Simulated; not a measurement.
# Sn2S4, a composed functional: a self-consistent calculation at fixed positions

Program: an electronic-structure code (development build), plane waves with its own PAW datasets. The cell is strained, with displaced atoms. It was generated, and needn't be a real material.

## Input

Lengths are in Å, energies in eV and positions fractional. Keys for the starting density, mixing and convergence are left out.

```yaml
crystal:
  lattice:
    - [5.35712, 2.970371, 0.051651]
    - [-1.863878, 3.105768, -0.012789]
    - [3.659694, -0.061843, 5.300566]
  atoms:
    - { symbol: Sn, position: [0.967468, 0.975323, 0.030242] }
    - { symbol: Sn, position: [0.532978, 0.397138, 0.968255] }
    - { symbol: S, position: [0.197879, 0.106312, 0.268751] }
    - { symbol: S, position: [0.718218, 0.523176, 0.284543] }
    - { symbol: S, position: [0.31697, 0.324448, 0.717513] }
    - { symbol: S, position: [0.820324, 0.818312, 0.722144] }
kpoints:
  mp_grid: { grid: [4, 5, 4], shift: [0.5, 0.5, 0.0] }
magnetization:
  spin_polarized: false
scf:
  occupations: { method: fermi_dirac, width: 0.0625 }
  lower_state_search: "off"
hamiltonian:
  pseudopotentials: { kind: paw }
  xc:
    exchange: { pbe: { weight: 1.0, kappa: 0.563, mu: 0.1498 } }
    correlation: { pbe: { weight: 1.0, beta: 0.0755 } }
basis:
  ecutwfc: 420
```

## Result

- Free energy: -15457.4994 eV per cell, -2576.2499 eV per atom (its zero depends on the PAW datasets)
- Energy extrapolated to zero smearing: -15457.4992 eV per cell
- Valence electrons: 52
- k-points at the start of the run: 40
- Spin: not polarised

Electrons near each atom are the smooth valence density's integral over a sphere (radii in Å: Sn 1.40, S 1.32). The spheres may overlap, only waves up to 11 Å⁻¹ are summed, and the values aren't ionic charges.

| Atom | Electrons |
|---|---|
| Sn 1 | 12.56 |
| Sn 2 | 12.40 |
| S 3 | 5.32 |
| S 4 | 5.52 |
| S 5 | 5.28 |
| S 6 | 5.44 |

Long-wave Fourier components of the smooth valence density, as its integral over the cell times exp(-iG·r), in electrons:

| h k l | d, Å | Re | Im |
|---|---|---|---|
| 1 0 1 | 5.332 | 0.20 | -0.58 |
| 0 0 1 | 5.268 | 18.9 | 0.07 |
| 1 0 0 | 5.254 | 0.65 | 4.56 |
| 0 1 -1 | 3.431 | 2.40 | -1.19 |
| 0 1 0 | 3.416 | 0.93 | -5.48 |
| 1 -1 1 | 3.164 | 9.19 | -3.25 |
| 1 1 0 | 3.070 | 11.0 | 5.28 |
| 1 0 2 | 3.069 | -1.06 | -2.95 |
| 2 0 1 | 3.061 | 10.8 | 0.79 |
| 1 0 -1 | 3.024 | 0.03 | 6.53 |
| 1 -1 2 | 2.730 | 8.22 | -3.51 |
| 1 -1 0 | 2.695 | 18.9 | -8.26 |
| 2 0 2 | 2.666 | 22.2 | -1.05 |
| 1 1 1 | 2.656 | 6.37 | 3.61 |

This state isn't known to be the ground state.
